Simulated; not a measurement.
# Na2Au6Rb4, revPBE with spin-orbit coupling: a self-consistent calculation at fixed positions

Program: an electronic-structure code (development build), plane waves with its own PAW datasets. The cell is a known structure type with other elements put in, at an estimated volume. It was generated, and needn't be a real material.

## Input

Lengths are in Å, energies in eV and positions fractional. Keys for the starting density, mixing and convergence are left out.

```yaml
crystal:
  lattice:
    - [5.54156, 0.0, 0.0]
    - [0.0, 6.600798, 0.0]
    - [0.0, 0.0, 8.855863]
  atoms:
    - { symbol: Na, position: [0.25, 0.5, 0.57444] }
    - { symbol: Na, position: [0.75, 0.5, 0.42556] }
    - { symbol: Au, position: [0.25, 0.20949, 0.78478] }
    - { symbol: Au, position: [0.25, 0.79051, 0.78478] }
    - { symbol: Au, position: [0.75, 0.79051, 0.21522] }
    - { symbol: Au, position: [0.75, 0.20949, 0.21522] }
    - { symbol: Au, position: [0.0, 0.0, 0.0] }
    - { symbol: Au, position: [0.5, 0.0, 0.0] }
    - { symbol: Rb, position: [0.25, 0.0, 0.3741] }
    - { symbol: Rb, position: [0.75, 0.0, 0.6259] }
    - { symbol: Rb, position: [0.25, 0.5, 0.1328] }
    - { symbol: Rb, position: [0.75, 0.5, 0.8672] }
kpoints:
  mp_grid: { grid: [3, 3, 2], shift: [0.0, 0.5, 0.0] }
magnetization:
  noncollinear: true
  spin_orbit: true
scf:
  occupations: { method: fermi_dirac }
hamiltonian:
  pseudopotentials: { kind: paw_fr }
  xc: revpbe
basis:
  ecutwfc: 420
```

## Result

- Free energy: -95249.5721 eV per cell, -7937.4643 eV per atom (its zero depends on the PAW datasets)
- Energy extrapolated to zero smearing: -95249.5362 eV per cell
- Valence electrons: 168
- k-points at the start of the run: 8
- Spin: spinor wavefunctions, with every site's spin moment under 0.01 μB

Electrons near each atom are the smooth valence density's integral over a sphere (radii in Å: Na 1.40, Au 1.40, Rb 1.40). The spheres may overlap, only waves up to 11 Å⁻¹ are summed, and the values aren't ionic charges.

| Atom | Electrons |
|---|---|
| Na 1 | 8.44 |
| Na 2 | 8.44 |
| Au 3 | 17.90 |
| Au 4 | 17.90 |
| Au 5 | 17.90 |
| Au 6 | 17.90 |
| Au 7 | 17.92 |
| Au 8 | 17.92 |
| Rb 9 | 7.50 |
| Rb 10 | 7.50 |
| Rb 11 | 7.50 |
| Rb 12 | 7.50 |

Long-wave Fourier components of the smooth valence density, as its integral over the cell times exp(-iG·r), in electrons:

| h k l | d, Å | Re | Im |
|---|---|---|---|
| 0 0 1 | 8.856 | 35.7 | 0.00 |
| 0 1 0 | 6.601 | 34.9 | 0.00 |
| 0 1 1 | 5.292 | 31.3 | 0.00 |
| 0 1 -1 | 5.292 | 31.3 | 0.00 |
| 1 0 1 | 4.698 | 49.6 | 0.00 |
| 1 0 -1 | 4.698 | -49.6 | 0.00 |
| 0 0 2 | 4.428 | -17.3 | 0.00 |
| 1 1 1 | 3.827 | 7.30 | 0.00 |
| 1 1 -1 | 3.827 | -7.30 | 0.00 |
| 1 -1 1 | 3.827 | 7.30 | 0.00 |
| 1 -1 -1 | 3.827 | -7.30 | 0.00 |
| 0 1 2 | 3.677 | 7.43 | 0.00 |
| 0 1 -2 | 3.677 | 7.43 | 0.00 |
| 1 0 2 | 3.459 | 10.5 | 0.00 |

This state isn't known to be the ground state.
